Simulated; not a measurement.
# Br7Mg2Tl3, a composed functional: a self-consistent calculation at fixed positions

Program: an electronic-structure code (development build), plane waves with its own PAW datasets. The cell is a known structure type with other elements put in, then strained and with its atoms displaced. It was generated, and needn't be a real material.

## Input

Lengths are in Å, energies in eV and positions fractional. Keys for the starting density, mixing and convergence are left out.

```yaml
crystal:
  lattice:
    - [0.17421, 4.84372, 0.220601]
    - [4.717145, 0.17421, -0.143445]
    - [2.819203, 1.934529, -13.293041]
  atoms:
    - { symbol: Br, position: [0.449279, 0.518983, 0.01335] }
    - { symbol: Br, position: [0.597057, 0.14054, 0.804042] }
    - { symbol: Br, position: [0.105753, 0.533798, 0.795772] }
    - { symbol: Br, position: [0.4446, 0.990163, 0.167489] }
    - { symbol: Br, position: [0.912469, 0.399828, 0.218648] }
    - { symbol: Mg, position: [0.374481, 0.427023, 0.193116] }
    - { symbol: Mg, position: [0.588769, 0.56193, 0.821338] }
    - { symbol: Tl, position: [0.207652, 0.144071, 0.636368] }
    - { symbol: Tl, position: [0.858976, 0.824842, 0.384313] }
    - { symbol: Br, position: [0.364074, 0.334454, 0.356216] }
    - { symbol: Br, position: [0.7063, 0.773076, 0.616674] }
    - { symbol: Tl, position: [0.043405, 0.990244, 0.998435] }
kpoints:
  mp_grid: { grid: [4, 4, 2], shift: [0.0, 0.5, 0.5] }
magnetization:
  spin_polarized: false
scf:
  occupations: { method: cold, width: 0.1443 }
  lower_state_search: "off"
hamiltonian:
  pseudopotentials: { kind: paw }
  xc: { exchange: r2scan, correlation: pbe }
basis:
  ecutwfc: 500
```

## Result

- Free energy: -57779.9462 eV per cell, -4814.9955 eV per atom (its zero depends on the PAW datasets)
- Energy extrapolated to zero smearing: -57779.9462 eV per cell
- Valence electrons: 108
- k-points at the start of the run: 16
- Spin: not polarised

Electrons near each atom are the smooth valence density's integral over a sphere (radii in Å: Br 1.40, Mg 1.40, Tl 1.40). The spheres may overlap, only waves up to 11 Å⁻¹ are summed, and the values aren't ionic charges.

| Atom | Electrons |
|---|---|
| Br 1 | 6.31 |
| Br 2 | 6.43 |
| Br 3 | 6.32 |
| Br 4 | 6.39 |
| Br 5 | 6.35 |
| Mg 6 | 10.04 |
| Mg 7 | 9.58 |
| Tl 8 | 11.18 |
| Tl 9 | 11.14 |
| Br 10 | 6.31 |
| Br 11 | 6.18 |
| Tl 12 | 11.17 |

Long-wave Fourier components of the smooth valence density, as its integral over the cell times exp(-iG·r), in electrons:

| h k l | d, Å | Re | Im |
|---|---|---|---|
| 0 0 1 | 13.271 | 8.88 | -0.14 |
| 0 0 2 | 6.636 | -14.5 | -0.22 |
| 1 0 0 | 4.820 | -4.75 | -5.85 |
| 0 1 1 | 4.680 | -7.24 | -0.02 |
| 1 0 1 | 4.667 | -7.69 | -6.26 |
| 0 1 0 | 4.580 | -2.50 | -3.16 |
| 0 0 3 | 4.424 | 4.30 | -1.05 |
| 1 0 -1 | 4.405 | -2.83 | -4.04 |
| 0 1 2 | 4.265 | 7.06 | 1.92 |
| 1 0 2 | 4.078 | -3.26 | 2.79 |
| 0 1 -1 | 4.047 | -4.31 | -4.69 |
| 1 0 -2 | 3.743 | 27.0 | -2.20 |
| 0 1 3 | 3.636 | 29.1 | 1.20 |
| 1 1 1 | 3.502 | 34.6 | -3.09 |

This state isn't known to be the ground state.
